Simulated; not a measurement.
# I4F4O8, PBEsol: a self-consistent calculation at fixed positions

Program: an electronic-structure code (development build), plane waves with its own PAW datasets. The cell is a slab in vacuum. It was generated, and needn't be a real material.

## Input

Lengths are in Å, energies in eV and positions fractional. Keys for the starting density, mixing and convergence are left out.

```yaml
crystal:
  lattice:
    - [7.852948, 0.0, 0.0]
    - [0.088414, -5.63374, 0.0]
    - [0.0, 0.0, 18.69984391]
  atoms:
    - { symbol: I, position: [0.17265, 0.605626, 0.41370012] }
    - { symbol: I, position: [0.66172, 0.391139, 0.43909123] }
    - { symbol: I, position: [0.830853, 0.921227, 0.55937733] }
    - { symbol: I, position: [0.35099, 0.104577, 0.58055141] }
    - { symbol: F, position: [0.09216, 0.326425, 0.46025765] }
    - { symbol: F, position: [0.584994, 0.685718, 0.38480287] }
    - { symbol: F, position: [0.920988, 0.177328, 0.60512351] }
    - { symbol: F, position: [0.420062, 0.816653, 0.53429986] }
    - { symbol: O, position: [0.248959, 0.441915, 0.62523471] }
    - { symbol: O, position: [0.739998, 0.55254, 0.51503835] }
    - { symbol: O, position: [0.738984, 0.03974, 0.4830322] }
    - { symbol: O, position: [0.262552, 0.967394, 0.37476529] }
    - { symbol: O, position: [0.949836, 0.685869, 0.38612879] }
    - { symbol: O, position: [0.440365, 0.347313, 0.46671318] }
    - { symbol: O, position: [0.048157, 0.843785, 0.52791719] }
    - { symbol: O, position: [0.555413, 0.175189, 0.61166722] }
kpoints:
  mp_grid: { grid: [3, 3, 1], shift: [0.5, 0.5, 0.0] }
magnetization:
  spin_polarized: false
scf:
  occupations: { method: fermi_dirac }
hamiltonian:
  pseudopotentials: { kind: paw }
  xc: pbesol
basis:
  ecutwfc: 420
efield:
  axis: 3
  dipole_correction: true
```

## Result

- Free energy: -37389.7760 eV per cell, -2336.8610 eV per atom (its zero depends on the PAW datasets)
- Energy extrapolated to zero smearing: -37389.6441 eV per cell
- Valence electrons: 144
- k-points at the start of the run: 5
- Spin: not polarised

Electrons near each atom are the smooth valence density's integral over a sphere (radii in Å: I 1.40, F 0.96, O 0.95). The spheres may overlap, only waves up to 11 Å⁻¹ are summed, and the values aren't ionic charges.

| Atom | Electrons |
|---|---|
| I 1 | 15.21 |
| I 2 | 15.64 |
| I 3 | 16.08 |
| I 4 | 15.50 |
| F 5 | 6.70 |
| F 6 | 6.63 |
| F 7 | 6.74 |
| F 8 | 6.71 |
| O 9 | 5.29 |
| O 10 | 5.70 |
| O 11 | 5.81 |
| O 12 | 5.26 |
| O 13 | 5.53 |
| O 14 | 5.63 |
| O 15 | 5.62 |
| O 16 | 5.68 |

Long-wave Fourier components of the smooth valence density, as the integral over the cell of the density times exp(-iG·r), in electrons:

| h k l | d, Å | Re | Im |
|---|---|---|---|
| 0 0 1 | 18.700 | -125 | -1.59 |
| 0 0 2 | 9.350 | 77.2 | 1.92 |
| 1 0 0 | 7.852 | -3.64 | -0.14 |
| 1 0 1 | 7.240 | 2.11 | -4.88 |
| 1 0 -1 | 7.240 | 4.16 | -0.42 |
| 0 0 3 | 6.233 | -22.1 | -0.63 |
| 1 0 2 | 6.013 | -0.11 | 12.2 |
| 1 0 -2 | 6.013 | -3.74 | 5.99 |
| 0 1 0 | 5.634 | 1.98 | -1.86 |
| 0 1 1 | 5.394 | 12.5 | 21.2 |
| 0 1 -1 | 5.394 | -16.6 | -17.5 |
| 1 0 3 | 4.882 | -1.47 | -16.8 |
| 1 0 -3 | 4.882 | 2.82 | -12.8 |
| 0 1 2 | 4.825 | -17.0 | -36.3 |

This state isn't known to be the ground state.
